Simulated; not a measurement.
# O8Ta2Lu2, RPBE with spin-orbit coupling: a self-consistent calculation at fixed positions

Program: an electronic-structure code (development build), plane waves with its own PAW datasets. The cell matches entry 1530904 of the Crystallography Open Database, at 1.037 times its volume per atom.

## Input

Lengths are in Å, energies in eV and positions fractional. Keys for the starting density, mixing and convergence are left out.

```yaml
crystal:
  lattice:
    - [5.304188, 0.0, 0.0]
    - [0.0, 5.490442, 0.0]
    - [-0.542718, 0.0, 5.095189]
  atoms:
    - { symbol: O, position: [0.0995, 0.0844, 0.2505] }
    - { symbol: O, position: [0.4005, 0.0844, 0.7495] }
    - { symbol: O, position: [0.9005, 0.9156, 0.7495] }
    - { symbol: O, position: [0.5995, 0.9156, 0.2505] }
    - { symbol: O, position: [0.5018, 0.433, 0.2704] }
    - { symbol: O, position: [0.9982, 0.433, 0.7296] }
    - { symbol: O, position: [0.4982, 0.567, 0.7296] }
    - { symbol: O, position: [0.0018, 0.567, 0.2704] }
    - { symbol: Ta, position: [0.25, 0.3038, 0.0] }
    - { symbol: Ta, position: [0.75, 0.6962, 0.0] }
    - { symbol: Lu, position: [0.25, 0.7681, 0.5] }
    - { symbol: Lu, position: [0.75, 0.2319, 0.5] }
kpoints:
  mp_grid: { grid: [4, 4, 4], shift: [0.5, 0.0, 0.0] }
magnetization:
  noncollinear: true
  spin_orbit: true
scf:
  occupations: { method: fermi_dirac }
hamiltonian:
  pseudopotentials: { kind: paw_fr }
  xc: rpbe
basis:
  ecutwfc: 420
```

## Result

- Free energy: -54026.4682 eV per cell, -4502.2057 eV per atom (its zero depends on the PAW datasets)
- Energy extrapolated to zero smearing: -54026.4682 eV per cell
- Valence electrons: 124
- k-points at the start of the run: 24
- Spin: spinor wavefunctions, with every site's spin moment under 0.01 μB

Electrons near each atom are the smooth valence density's integral over a sphere (radii in Å: O 0.95, Ta 1.40, Lu 1.40). The spheres may overlap, only waves up to 11 Å⁻¹ are summed, and the values aren't ionic charges.

| Atom | Electrons |
|---|---|
| O 1 | 5.71 |
| O 2 | 5.71 |
| O 3 | 5.71 |
| O 4 | 5.71 |
| O 5 | 5.83 |
| O 6 | 5.83 |
| O 7 | 5.83 |
| O 8 | 5.83 |
| Ta 9 | 11.52 |
| Ta 10 | 11.52 |
| Lu 11 | 23.27 |
| Lu 12 | 23.27 |

Long-wave Fourier components of the smooth valence density, as its integral over the cell times exp(-iG·r), in electrons:

| h k l | d, Å | Re | Im |
|---|---|---|---|
| 0 1 0 | 5.490 | -2.63 | 0.00 |
| 0 0 1 | 5.095 | -26.2 | 0.00 |
| 1 1 0 | 3.804 | 17.2 | 0.00 |
| 1 -1 0 | 3.804 | -17.2 | 0.00 |
| 0 1 1 | 3.735 | -7.20 | 0.00 |
| 0 1 -1 | 3.735 | -7.20 | 0.00 |
| 1 1 -1 | 3.166 | -48.0 | 0.00 |
| 1 -1 -1 | 3.166 | 48.0 | 0.00 |
| 1 1 1 | 2.942 | -45.7 | 0.00 |
| 1 -1 1 | 2.942 | 45.7 | 0.00 |
| 0 2 0 | 2.745 | -21.2 | 0.00 |
| 2 0 0 | 2.637 | -21.1 | 0.00 |
| 0 0 2 | 2.548 | 9.81 | 0.00 |
| 2 0 -1 | 2.450 | 33.5 | 0.00 |

This state isn't known to be the ground state.
